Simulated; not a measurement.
# PbCdEu2, revPBE: a self-consistent calculation at fixed positions

Program: an electronic-structure code (development build), plane waves with its own PAW datasets. The cell is a known structure type with other elements put in, then strained and with its atoms displaced. It was generated, and needn't be a real material.

## Input

Lengths are in Å, energies in eV and positions fractional. Keys for the starting density, mixing and convergence are left out.

```yaml
crystal:
  lattice:
    - [0.002047, 3.85813, 3.861843]
    - [3.859901, 0.000125, 3.863765]
    - [3.860022, 3.860173, 4.0e-06]
  atoms:
    - { symbol: Pb, position: [0.498327, 0.506636, 0.494926] }
    - { symbol: Cd, position: [0.000366, 0.990712, 0.011189] }
    - { symbol: Eu, position: [0.252252, 0.249321, 0.25431] }
    - { symbol: Eu, position: [0.738265, 0.758652, 0.74311] }
kpoints:
  mp_grid: { grid: [4, 4, 4], shift: [0.0, 0.0, 0.0] }
magnetization:
  spin_polarized: false
scf:
  occupations: { method: fermi_dirac, width: 0.0114 }
  lower_state_search: "off"
hamiltonian:
  pseudopotentials: { kind: paw }
  xc: revpbe
basis:
  ecutwfc: 420
```

## Result

- Free energy: -37713.5933 eV per cell, -9428.3983 eV per atom (its zero depends on the PAW datasets)
- Energy extrapolated to zero smearing: -37713.5812 eV per cell
- Valence electrons: 68
- k-points at the start of the run: 36
- Spin: not polarised

Electrons near each atom are the smooth valence density's integral over a sphere (radii in Å: Pb 1.40, Cd 1.40, Eu 1.40). The spheres may overlap, only waves up to 11 Å⁻¹ are summed, and the values aren't ionic charges.

| Atom | Electrons |
|---|---|
| Pb 1 | 12.16 |
| Cd 2 | 18.78 |
| Eu 3 | 14.75 |
| Eu 4 | 14.75 |

Long-wave Fourier components of the smooth valence density, as its integral over the cell times exp(-iG·r), in electrons:

| h k l | d, Å | Re | Im |
|---|---|---|---|
| 1 1 1 | 4.458 | 7.42 | -0.23 |
| 0 0 1 | 4.458 | 5.20 | -1.50 |
| 0 1 0 | 4.458 | 6.88 | 1.38 |
| 1 0 0 | 4.455 | 5.02 | -0.18 |
| 1 1 0 | 3.863 | 1.68 | 0.47 |
| 1 0 1 | 3.859 | 1.74 | -1.61 |
| 0 1 1 | 3.859 | 1.70 | 0.12 |
| 0 1 -1 | 2.731 | 36.7 | 0.53 |
| 1 2 1 | 2.731 | 36.9 | 0.06 |
| 1 1 2 | 2.729 | 36.8 | -0.47 |
| 2 1 1 | 2.729 | 36.8 | 0.62 |
| 1 0 -1 | 2.729 | 36.9 | 1.09 |
| 1 -1 0 | 2.728 | 36.8 | 0.55 |
| 1 2 0 | 2.329 | 5.24 | 1.64 |

A later search on this cell and these settings reached a state 5.6 meV per atom lower, so the state above isn't the ground state.
